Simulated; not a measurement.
# Rb3F4SPt, PBEsol: a self-consistent calculation at fixed positions

Program: an electronic-structure code (development build), plane waves with its own PAW datasets. The system is an isolated atom, molecule or cluster in a periodic box.

## Input

Lengths are in Å, energies in eV and positions fractional. Keys for the starting density, mixing and convergence are left out.

```yaml
crystal:
  lattice:
    - [13.468527, 0.0, 0.0]
    - [0.0, 12.932638, 0.0]
    - [0.0, 0.0, 13.456316]
  atoms:
    - { symbol: Rb, position: [0.512180687, 0.499977317, 0.638466709] }
    - { symbol: Rb, position: [0.301397875, 0.285195466, 0.552816244] }
    - { symbol: Rb, position: [0.726151961, 0.714804534, 0.725903456] }
    - { symbol: F, position: [0.440848139, 0.44456607, 0.43966117] }
    - { symbol: S, position: [0.378955471, 0.457611205, 0.357113575] }
    - { symbol: F, position: [0.397282839, 0.39746459, 0.274096544] }
    - { symbol: F, position: [0.384164034, 0.567936912, 0.3201613] }
    - { symbol: F, position: [0.273848039, 0.442412592, 0.396234447] }
    - { symbol: Pt, position: [0.371343012, 0.690254663, 0.404812649] }
kpoints:
  mp_grid: { grid: [1, 1, 1], shift: [0.0, 0.0, 0.0] }
magnetization:
  spin_polarized: false
scf:
  occupations: { method: gaussian, width: 0.0157 }
  lower_state_search: "off"
hamiltonian:
  pseudopotentials: { kind: paw }
  xc: pbesol
total_charge: 1
basis:
  ecutwfc: 420
```

## Result

- Free energy: -26101.1550 eV per cell, -2900.1283 eV per atom (its zero depends on the PAW datasets)
- Energy extrapolated to zero smearing: -26101.1502 eV per cell
- Valence electrons: 78
- k-points at the start of the run: 1
- Spin: not polarised

Electrons near each atom are the smooth valence density's integral over a sphere (radii in Å: Rb 1.40, F 0.96, S 1.32, Pt 1.40). The spheres may overlap, only waves up to 11 Å⁻¹ are summed, and the values aren't ionic charges.

| Atom | Electrons |
|---|---|
| Rb 1 | 7.43 |
| Rb 2 | 7.43 |
| Rb 3 | 7.42 |
| F 4 | 6.98 |
| S 5 | 11.51 |
| F 6 | 6.99 |
| F 7 | 6.93 |
| F 8 | 6.85 |
| Pt 9 | 16.89 |

Long-wave Fourier components of the smooth valence density, as its integral over the cell times exp(-iG·r), in electrons:

| h k l | d, Å | Re | Im |
|---|---|---|---|
| 1 0 0 | 13.469 | -46.7 | -33.7 |
| 0 0 1 | 13.456 | -48.5 | -16.9 |
| 0 1 0 | 12.933 | -48.5 | 9.05 |
| 1 0 1 | 9.519 | 1.01 | 42.6 |
| 1 0 -1 | 9.519 | 58.3 | 13.9 |
| 1 1 0 | 9.329 | 24.8 | 18.1 |
| 1 -1 0 | 9.329 | 40.4 | 28.5 |
| 0 1 1 | 9.324 | 29.2 | 13.1 |
| 0 1 -1 | 9.324 | 30.7 | -19.1 |
| 1 1 1 | 7.666 | -3.51 | -33.9 |
| 1 1 -1 | 7.666 | -34.2 | 10.9 |
| 1 -1 1 | 7.666 | -0.15 | -17.6 |
| 1 -1 -1 | 7.666 | -41.8 | -23.1 |
| 2 0 0 | 6.734 | -4.76 | 41.4 |

This state isn't known to be the ground state.
